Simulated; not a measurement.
# Cl4RbBiMn, PBE: a self-consistent calculation at fixed positions

Program: an electronic-structure code (development build), plane waves with its own PAW datasets. The cell is a crystal's, with a point defect. It was generated, and needn't be a real material.

## Input

Lengths are in Å, energies in eV and positions fractional. Keys for the starting density, mixing and convergence are left out.

```yaml
crystal:
  lattice:
    - [0.002087, 4.866183, -0.000733]
    - [4.870126, 0.002087, -0.004382]
    - [2.443109, 2.435306, -7.775423]
  atoms:
    - { symbol: Cl, position: [0.162863, 0.129022, 0.689887] }
    - { symbol: Cl, position: [0.872301, 0.804198, 0.30314] }
    - { symbol: Rb, position: [0.355157, 0.337624, 0.302161] }
    - { symbol: Bi, position: [0.65531, 0.653936, 0.698021] }
    - { symbol: Cl, position: [0.494972, 0.006243, 0.013657] }
    - { symbol: Cl, position: [0.016075, 0.474556, 0.008628] }
    - { symbol: Mn, position: [0.968333, 0.998322, 0.007905] }
kpoints:
  mp_grid: { grid: [4, 4, 3], shift: [0.5, 0.5, 0.0] }
magnetization:
  spin_polarized: false
scf:
  occupations: { method: fermi_dirac }
  lower_state_search: "off"
hamiltonian:
  pseudopotentials: { kind: paw }
  xc: pbe
basis:
  ecutwfc: 420
```

## Result

- Free energy: -23884.5834 eV per cell, -3412.0833 eV per atom (its zero depends on the PAW datasets)
- Energy extrapolated to zero smearing: -23884.4128 eV per cell
- Valence electrons: 67
- k-points at the start of the run: 24
- Spin: not polarised

Electrons near each atom are the smooth valence density's integral over a sphere (radii in Å: Cl 1.28, Rb 1.40, Bi 1.40, Mn 1.40). The spheres may overlap, only waves up to 11 Å⁻¹ are summed, and the values aren't ionic charges.

| Atom | Electrons |
|---|---|
| Cl 1 | 6.15 |
| Cl 2 | 6.24 |
| Rb 3 | 7.47 |
| Bi 4 | 12.54 |
| Cl 5 | 6.26 |
| Cl 6 | 6.24 |
| Mn 7 | 14.42 |

Long-wave Fourier components of the smooth valence density, as its integral over the cell times exp(-iG·r), in electrons:

| h k l | d, Å | Re | Im |
|---|---|---|---|
| 0 0 1 | 7.773 | 15.5 | 3.58 |
| 0 1 1 | 4.650 | 8.38 | -4.26 |
| 0 1 0 | 4.645 | 8.53 | 3.99 |
| 1 0 1 | 4.644 | 7.86 | -2.72 |
| 1 0 0 | 4.644 | 8.74 | 5.30 |
| 0 0 2 | 3.886 | 1.66 | -5.49 |
| 0 1 2 | 3.552 | 16.6 | -5.25 |
| 1 0 2 | 3.548 | 16.3 | -0.22 |
| 1 0 -1 | 3.547 | 16.4 | 3.99 |
| 0 1 -1 | 3.546 | 16.8 | -0.23 |
| 1 1 1 | 3.444 | 24.7 | 2.92 |
| 1 -1 0 | 3.441 | 24.4 | -0.29 |
| 1 1 2 | 3.150 | -2.92 | 5.28 |
| 1 -1 -1 | 3.148 | -2.39 | -0.02 |

This state isn't known to be the ground state.
